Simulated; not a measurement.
# Lu3In3Au3, PBE0: a self-consistent calculation at fixed positions

Program: an electronic-structure code (development build), plane waves with its own PAW datasets. The cell is a known structure type with other elements put in, then strained and with its atoms displaced. It was generated, and needn't be a real material.

## Input

Lengths are in Å, energies in eV and positions fractional. Keys for the starting density, mixing and convergence are left out.

```yaml
crystal:
  lattice:
    - [7.578979, 0.014831, -0.072424]
    - [-3.776645, 6.324495, -0.053484]
    - [-0.037256, -0.053279, 3.840038]
  atoms:
    - { symbol: Lu, position: [0.60378, 0.01959, 0.527191] }
    - { symbol: Lu, position: [0.392652, 0.391145, 0.47093] }
    - { symbol: Lu, position: [0.993276, 0.600195, 0.491252] }
    - { symbol: In, position: [0.261687, 0.983455, 0.013379] }
    - { symbol: In, position: [0.726494, 0.753891, 0.054379] }
    - { symbol: In, position: [0.004226, 0.25228, 0.012682] }
    - { symbol: Au, position: [0.340259, 0.679766, 0.970049] }
    - { symbol: Au, position: [0.653447, 0.306618, 0.015689] }
    - { symbol: Au, position: [0.002381, 0.001132, 0.482757] }
kpoints:
  mp_grid: { grid: [2, 2, 3], shift: [0, 0, 0] }
magnetization:
  spin_polarized: false
scf:
  occupations: { method: fermi_dirac }
hamiltonian:
  pseudopotentials: { kind: paw }
  xc: pbe0
basis:
  ecutwfc: 420
```

## Result

The hybrid ran on the mesh above. Its free energy and density were then corrected to a 3×3×5 mesh, by adding the change that a PBE run showed between the two meshes.

- Free energy: -100446.5656 eV per cell, -11160.7295 eV per atom (its zero depends on the PAW datasets)
- Valence electrons: 171
- k-points at the start of the run: 8
- Spin: not polarised

Electrons near each atom are the smooth valence density's integral over a sphere (radii in Å: Lu 1.40, In 1.40, Au 1.40). The spheres may overlap, only waves up to 11 Å⁻¹ are summed, and the values aren't ionic charges.

| Atom | Electrons |
|---|---|
| Lu 1 | 22.95 |
| Lu 2 | 22.83 |
| Lu 3 | 22.81 |
| In 4 | 11.77 |
| In 5 | 11.72 |
| In 6 | 11.72 |
| Au 7 | 18.11 |
| Au 8 | 18.13 |
| Au 9 | 18.23 |

Long-wave Fourier components of the smooth valence density, as its integral over the cell times exp(-iG·r), in electrons:

| h k l | d, Å | Re | Im |
|---|---|---|---|
| 1 0 0 | 6.512 | -6.09 | -0.45 |
| 1 -1 0 | 6.492 | -7.12 | -0.46 |
| 0 1 0 | 6.330 | 1.81 | -3.26 |
| 0 0 1 | 3.838 | -17.0 | -6.12 |
| 2 -1 0 | 3.789 | 8.17 | -23.0 |
| 1 1 0 | 3.692 | 6.21 | 25.1 |
| 1 -2 0 | 3.681 | 3.81 | 19.0 |
| 1 0 -1 | 3.352 | -11.4 | 1.89 |
| 0 1 -1 | 3.324 | -1.21 | -0.98 |
| 1 -1 -1 | 3.307 | -3.70 | 13.9 |
| 1 -1 1 | 3.301 | -13.3 | -5.54 |
| 1 0 1 | 3.263 | -8.80 | -4.15 |
| 2 0 0 | 3.256 | 21.6 | -0.73 |
| 2 -2 0 | 3.246 | 25.4 | 7.48 |

This state isn't known to be the ground state.
